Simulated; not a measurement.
# Cu8I8Ni, r2SCAN: a self-consistent calculation at fixed positions

Program: an electronic-structure code (development build), plane waves with its own PAW datasets. The cell is a crystal's, with a point defect. It was generated, and needn't be a real material.

## Input

Lengths are in Å, energies in eV and positions fractional. Keys for the starting density, mixing and convergence are left out.

```yaml
crystal:
  lattice:
    - [0.0169, 5.699498, 6.07035]
    - [6.078252, -0.099599, 6.186849]
    - [6.130809, 5.868554, -0.152156]
  atoms:
    - { symbol: Cu, position: [0.003979, 0.998688, 0.996421] }
    - { symbol: Cu, position: [0.998305, 0.003857, 0.498135] }
    - { symbol: Cu, position: [0.998712, 0.491797, 0.004957] }
    - { symbol: Cu, position: [0.999235, 0.497815, 0.503589] }
    - { symbol: Cu, position: [0.501846, 0.996645, 0.00871] }
    - { symbol: Cu, position: [0.503467, 0.999026, 0.499776] }
    - { symbol: Cu, position: [0.492459, 0.501749, 0.006304] }
    - { symbol: Cu, position: [0.495186, 0.501227, 0.50246] }
    - { symbol: I, position: [0.13204, 0.118663, 0.12362] }
    - { symbol: I, position: [0.121347, 0.126006, 0.614215] }
    - { symbol: I, position: [0.135594, 0.620425, 0.124657] }
    - { symbol: I, position: [0.127206, 0.623214, 0.623718] }
    - { symbol: I, position: [0.632308, 0.115953, 0.119576] }
    - { symbol: I, position: [0.62129, 0.125925, 0.625051] }
    - { symbol: I, position: [0.620485, 0.625503, 0.126543] }
    - { symbol: I, position: [0.631627, 0.623096, 0.622298] }
    - { symbol: Ni, position: [0.272223, 0.267742, 0.224711] }
kpoints:
  mp_grid: { grid: [3, 3, 3], shift: [0.5, 0.5, 0.5] }
magnetization:
  spin_polarized: false
scf:
  occupations: { method: fermi_dirac }
  lower_state_search: "off"
hamiltonian:
  pseudopotentials: { kind: paw }
  xc: r2scan
basis:
  ecutwfc: 500
```

## Result

- Free energy: -119119.4087 eV per cell, -7007.0240 eV per atom (its zero depends on the PAW datasets)
- Energy extrapolated to zero smearing: -119119.4039 eV per cell
- Valence electrons: 306
- k-points at the start of the run: 14
- Spin: not polarised

Electrons near each atom are the smooth valence density's integral over a sphere (radii in Å: Cu 1.40, I 1.40, Ni 1.38). The spheres may overlap, only waves up to 11 Å⁻¹ are summed, and the values aren't ionic charges.

| Atom | Electrons |
|---|---|
| Cu 1 | 18.44 |
| Cu 2 | 18.49 |
| Cu 3 | 18.42 |
| Cu 4 | 18.50 |
| Cu 5 | 18.54 |
| Cu 6 | 18.45 |
| Cu 7 | 18.52 |
| Cu 8 | 18.47 |
| I 9 | 15.25 |
| I 10 | 15.22 |
| I 11 | 15.26 |
| I 12 | 15.20 |
| I 13 | 15.27 |
| I 14 | 15.21 |
| I 15 | 15.22 |
| I 16 | 15.20 |
| Ni 17 | 17.65 |

Long-wave Fourier components of the smooth valence density, as its integral over the cell times exp(-iG·r), in electrons:

| h k l | d, Å | Re | Im |
|---|---|---|---|
| 0 0 1 | 7.118 | 2.04 | -18.9 |
| 0 1 0 | 7.035 | -1.55 | -17.1 |
| 1 1 1 | 6.882 | 1.12 | 17.2 |
| 1 0 0 | 6.853 | -3.08 | -18.3 |
| 1 1 0 | 6.200 | -15.9 | 3.43 |
| 0 1 1 | 6.096 | -15.0 | -0.73 |
| 1 0 1 | 5.829 | -19.4 | 0.06 |
| 1 0 -1 | 4.359 | 15.0 | -7.61 |
| 0 1 -1 | 4.345 | 15.1 | -2.51 |
| 1 2 1 | 4.335 | 15.2 | 1.22 |
| 1 1 2 | 4.237 | 15.7 | 1.90 |
| 1 -1 0 | 4.189 | 15.5 | 4.52 |
| 2 1 1 | 4.155 | 14.9 | -2.63 |
| 1 1 -1 | 3.769 | -4.34 | -13.9 |

This state isn't known to be the ground state.
